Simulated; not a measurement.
# VN, a composed functional: a self-consistent calculation at fixed positions

Program: an electronic-structure code (development build), plane waves with its own PAW datasets. The cell is a known structure type with other elements put in, then strained and with its atoms displaced. It was generated, and needn't be a real material.

## Input

Lengths are in Å, energies in eV and positions fractional. Keys for the starting density, mixing and convergence are left out.

```yaml
crystal:
  lattice:
    - [-0.000771, 2.133551, 2.131272]
    - [2.128199, 0.001566, 2.128934]
    - [2.129105, 2.132119, 0.00066]
  atoms:
    - { symbol: V, position: [0.01521, 0.981501, 0.015453] }
    - { symbol: "N", position: [0.509011, 0.503103, 0.506461] }
kpoints:
  mp_grid: { grid: [7, 7, 7], shift: [0.0, 0.0, 0.5] }
magnetization:
  spin_polarized: false
scf:
  occupations: { method: gaussian, width: 0.0151 }
  lower_state_search: "off"
hamiltonian:
  pseudopotentials: { kind: paw }
  xc: { exchange: { rpw86: 0.59, slater: 0.41 }, correlation: pbe }
basis:
  ecutwfc: 420
```

## Result

- Free energy: -3276.0535 eV per cell, -1638.0267 eV per atom (its zero depends on the PAW datasets)
- Energy extrapolated to zero smearing: -3276.0531 eV per cell
- Valence electrons: 18
- k-points at the start of the run: 172
- Spin: not polarised

Electrons near each atom are the smooth valence density's integral over a sphere (radii in Å: V 1.40, N 1.02). The spheres may overlap, only waves up to 11 Å⁻¹ are summed, and the values aren't ionic charges.

| Atom | Electrons |
|---|---|
| V 1 | 12.65 |
| N 2 | 4.93 |

Long-wave Fourier components of the smooth valence density, as its integral over the cell times exp(-iG·r), in electrons:

| h k l | d, Å | Re | Im |
|---|---|---|---|
| 1 0 0 | 2.462 | 4.24 | -0.52 |
| 1 1 1 | 2.460 | 4.26 | -0.21 |
| 0 0 1 | 2.459 | 4.24 | -0.58 |
| 0 1 0 | 2.458 | 4.21 | 0.89 |
| 1 0 1 | 2.132 | 8.25 | -1.39 |
| 1 1 0 | 2.130 | 8.36 | -0.05 |
| 0 1 1 | 2.129 | 8.36 | -0.02 |
| 2 1 1 | 1.508 | 4.72 | -0.82 |
| 1 1 2 | 1.507 | 4.72 | -0.81 |
| 1 -1 0 | 1.506 | 4.70 | -0.82 |
| 1 0 -1 | 1.506 | 4.79 | -0.01 |
| 0 1 -1 | 1.506 | 4.70 | 0.81 |
| 1 2 1 | 1.505 | 4.76 | 0.00 |
| 2 0 1 | 1.286 | 1.99 | -0.67 |

This state isn't known to be the ground state.
